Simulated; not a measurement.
# PrHg, PBE: a self-consistent calculation at fixed positions

Program: an electronic-structure code (development build), plane waves with its own PAW datasets. The cell is strained, with displaced atoms. It was generated, and needn't be a real material.

## Input

Lengths are in Å, energies in eV and positions fractional. Keys for the starting density, mixing and convergence are left out.

```yaml
crystal:
  lattice:
    - [3.712737, -0.007444, -0.01359]
    - [-0.007444, 3.719813, 0.036667]
    - [-0.01359, 0.036667, 3.717061]
  atoms:
    - { symbol: Pr, position: [0.49229, 0.44928, 0.57256] }
    - { symbol: Hg, position: [0.984262, 0.012712, 0.007871] }
kpoints:
  mp_grid: { grid: [5, 5, 5], shift: [0.0, 0.0, 0.0] }
magnetization:
  spin_polarized: true
scf:
  occupations: { method: fermi_dirac }
hamiltonian:
  pseudopotentials: { kind: paw }
  xc: pbe
basis:
  ecutwfc: 420
```

## Result

- Free energy: -20748.6543 eV per cell, -10374.3271 eV per atom (its zero depends on the PAW datasets)
- Energy extrapolated to zero smearing: -20748.5467 eV per cell
- Valence electrons: 33
- k-points at the start of the run: 63
- Spin: collinear
- Total spin moment of the cell: about 2.7 μB

Electrons near each atom are the smooth valence density's integral over a sphere (radii in Å: Pr 1.40, Hg 1.40). The spheres may overlap, only waves up to 11 Å⁻¹ are summed, and the values aren't ionic charges. The spin moments are the program's own, from other spheres that don't overlap.

| Atom | Electrons | Spin moment, μB |
|---|---|---|
| Pr 1 | 10.53 | 2.28 |
| Hg 2 | 18.75 | 0.04 |

Long-wave Fourier components of the smooth valence density, as its integral over the cell times exp(-iG·r), in electrons:

| h k l | d, Å | Re | Im |
|---|---|---|---|
| 0 1 0 | 3.719 | 7.62 | -3.48 |
| 0 0 1 | 3.716 | 8.03 | 2.52 |
| 1 0 0 | 3.713 | 7.22 | 1.09 |
| 0 1 1 | 2.655 | 15.6 | -2.07 |
| 1 0 -1 | 2.636 | 14.9 | 3.85 |
| 1 -1 0 | 2.633 | 15.3 | 0.74 |
| 1 1 0 | 2.623 | 15.2 | 1.84 |
| 1 0 1 | 2.617 | 15.1 | -1.25 |
| 0 1 -1 | 2.603 | 14.1 | 2.80 |
| 1 -1 -1 | 2.168 | 5.34 | 1.38 |
| 1 1 1 | 2.152 | 5.49 | 0.01 |
| 1 1 -1 | 2.134 | 6.38 | -1.65 |
| 1 -1 1 | 2.129 | 6.11 | 3.10 |
| 0 2 0 | 1.860 | 8.28 | 0.06 |

This state isn't known to be the ground state. An open f shell has many self-consistent states, and a run often ends in a higher one.
